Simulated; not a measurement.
# GdH2, PBE: a self-consistent calculation at fixed positions

Program: an electronic-structure code (development build), plane waves with its own PAW datasets. The cell is strained, with displaced atoms. It was generated, and needn't be a real material.

## Input

Lengths are in Å, energies in eV and positions fractional. Keys for the starting density, mixing and convergence are left out.

```yaml
crystal:
  lattice:
    - [-0.026952, 2.729573, 2.667662]
    - [2.622536, -0.004039, 2.644749]
    - [2.597203, 2.681327, 0.021294]
  atoms:
    - { symbol: Gd, position: [0.0334, 0.999251, 0.994598], spin: 7, spin_axis: [1.0, 0.0, 0.0] }
    - { symbol: H, position: [0.256787, 0.211745, 0.267252] }
    - { symbol: H, position: [0.76801, 0.724446, 0.748151] }
kpoints:
  mp_grid: { grid: [6, 6, 6], shift: [0.0, 0.0, 0.0] }
magnetization:
  noncollinear: true
  spin_orbit: false
  spin_spiral: { q: [0.0, 0.0, 0.5] }
scf:
  occupations: { method: fermi_dirac }
hamiltonian:
  pseudopotentials: { kind: paw }
  xc: pbe
basis:
  ecutwfc: 420
```

## Result

- Free energy: -9365.9150 eV per cell, -3121.9717 eV per atom (its zero depends on the PAW datasets)
- Energy extrapolated to zero smearing: -9365.8945 eV per cell
- Valence electrons: 20
- k-points at the start of the run: 112
- Spin: spinor wavefunctions

Electrons near each atom are the smooth valence density's integral over a sphere (radii in Å: Gd 1.40, H 0.66). The spheres may overlap, only waves up to 11 Å⁻¹ are summed, and the values aren't ionic charges. The spin moments are the program's own, under a smooth weight round each atom that overlaps its neighbours', so an atom can show some of a neighbour's spin and they needn't add up to the total. Each is in the spiral's frame at its atom.

| Atom | Electrons | Spin moment (x, y, z), μB |
|---|---|---|
| Gd 1 | 15.71 | 6.68, 0.00, 0.00 |
| H 2 | 0.69 | 0.06, -0.07, 0.00 |
| H 3 | 0.68 | 0.09, 0.09, 0.00 |

Long-wave Fourier components of the smooth valence density, as the integral over the cell of the density times exp(-iG·r), in electrons:

| h k l | d, Å | Re | Im |
|---|---|---|---|
| 1 0 0 | 3.107 | 10.5 | -2.23 |
| 0 1 0 | 3.072 | 10.6 | 0.07 |
| 1 1 1 | 3.065 | 10.4 | -1.79 |
| 0 0 1 | 3.033 | 10.4 | 0.36 |
| 1 0 1 | 2.707 | 7.97 | -1.49 |
| 1 1 0 | 2.645 | 7.74 | -2.07 |
| 0 1 1 | 2.623 | 7.87 | 0.15 |
| 2 1 1 | 1.908 | 6.53 | -2.25 |
| 1 -1 0 | 1.902 | 6.76 | -1.53 |
| 0 1 -1 | 1.877 | 6.73 | 0.05 |
| 1 1 2 | 1.865 | 6.64 | -0.77 |
| 1 0 -1 | 1.863 | 6.51 | -1.43 |
| 1 2 1 | 1.862 | 6.56 | -0.72 |
| 2 0 1 | 1.641 | 4.16 | -1.69 |

This state isn't known to be the ground state.
